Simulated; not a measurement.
# P4Mg2Si2, r2SCAN: a self-consistent calculation at fixed positions

Program: an electronic-structure code (development build), plane waves with its own PAW datasets. The cell is strained, with displaced atoms. It was generated, and needn't be a real material.

## Input

Lengths are in Å, energies in eV and positions fractional. Keys for the starting density, mixing and convergence are left out.

```yaml
crystal:
  lattice:
    - [-0.014716, 5.853419, -0.004781]
    - [5.855164, -0.014716, -0.004505]
    - [2.924199, 2.923569, -5.162914]
  atoms:
    - { symbol: P, position: [0.348223, 0.367252, 0.740527] }
    - { symbol: P, position: [0.576053, 0.1108, 0.263057] }
    - { symbol: P, position: [0.86011, 0.866316, 0.740794] }
    - { symbol: P, position: [0.145672, 0.619185, 0.250849] }
    - { symbol: Mg, position: [0.510325, 0.540409, 0.993863] }
    - { symbol: Mg, position: [0.282074, 0.766248, 0.482014] }
    - { symbol: Si, position: [0.008644, 0.009247, 0.000676] }
    - { symbol: Si, position: [0.779019, 0.270338, 0.486148] }
kpoints:
  mp_grid: { grid: [4, 4, 4], shift: [0.0, 0.0, 0.5] }
magnetization:
  spin_polarized: false
scf:
  occupations: { method: gaussian, width: 0.145 }
  lower_state_search: "off"
hamiltonian:
  pseudopotentials: { kind: paw }
  xc: r2scan
basis:
  ecutwfc: 500
```

## Result

- Free energy: -8167.2188 eV per cell, -1020.9023 eV per atom (its zero depends on the PAW datasets)
- Energy extrapolated to zero smearing: -8167.2187 eV per cell
- Valence electrons: 48
- k-points at the start of the run: 32
- Spin: not polarised

Electrons near each atom are the smooth valence density's integral over a sphere (radii in Å: P 1.39, Mg 1.40, Si 1.40). The spheres may overlap, only waves up to 11 Å⁻¹ are summed, and the values aren't ionic charges.

| Atom | Electrons |
|---|---|
| P 1 | 4.58 |
| P 2 | 4.53 |
| P 3 | 4.58 |
| P 4 | 4.63 |
| Mg 5 | 9.42 |
| Mg 6 | 9.56 |
| Si 7 | 3.07 |
| Si 8 | 3.06 |

Long-wave Fourier components of the smooth valence density, as the integral over the cell of the density times exp(-iG·r), in electrons:

| h k l | d, Å | Re | Im |
|---|---|---|---|
| 0 0 1 | 5.158 | -0.68 | -0.81 |
| 0 1 1 | 5.096 | -5.82 | -4.41 |
| 1 0 1 | 5.095 | -6.38 | 7.29 |
| 0 1 0 | 5.089 | -5.13 | 8.22 |
| 1 0 0 | 5.087 | -8.14 | -6.91 |
| 1 -1 0 | 4.150 | -0.01 | 2.78 |
| 1 1 1 | 4.129 | -0.12 | -1.30 |
| 1 -1 1 | 3.234 | 16.4 | 10.2 |
| 1 -1 -1 | 3.233 | 17.2 | -8.99 |
| 1 1 2 | 3.227 | 18.3 | -10.8 |
| 1 1 0 | 3.220 | 14.8 | 3.35 |
| 0 1 2 | 2.967 | -6.85 | 7.53 |
| 1 0 2 | 2.967 | -5.84 | -5.98 |
| 0 1 -1 | 2.963 | -7.42 | -3.98 |

This state isn't known to be the ground state.
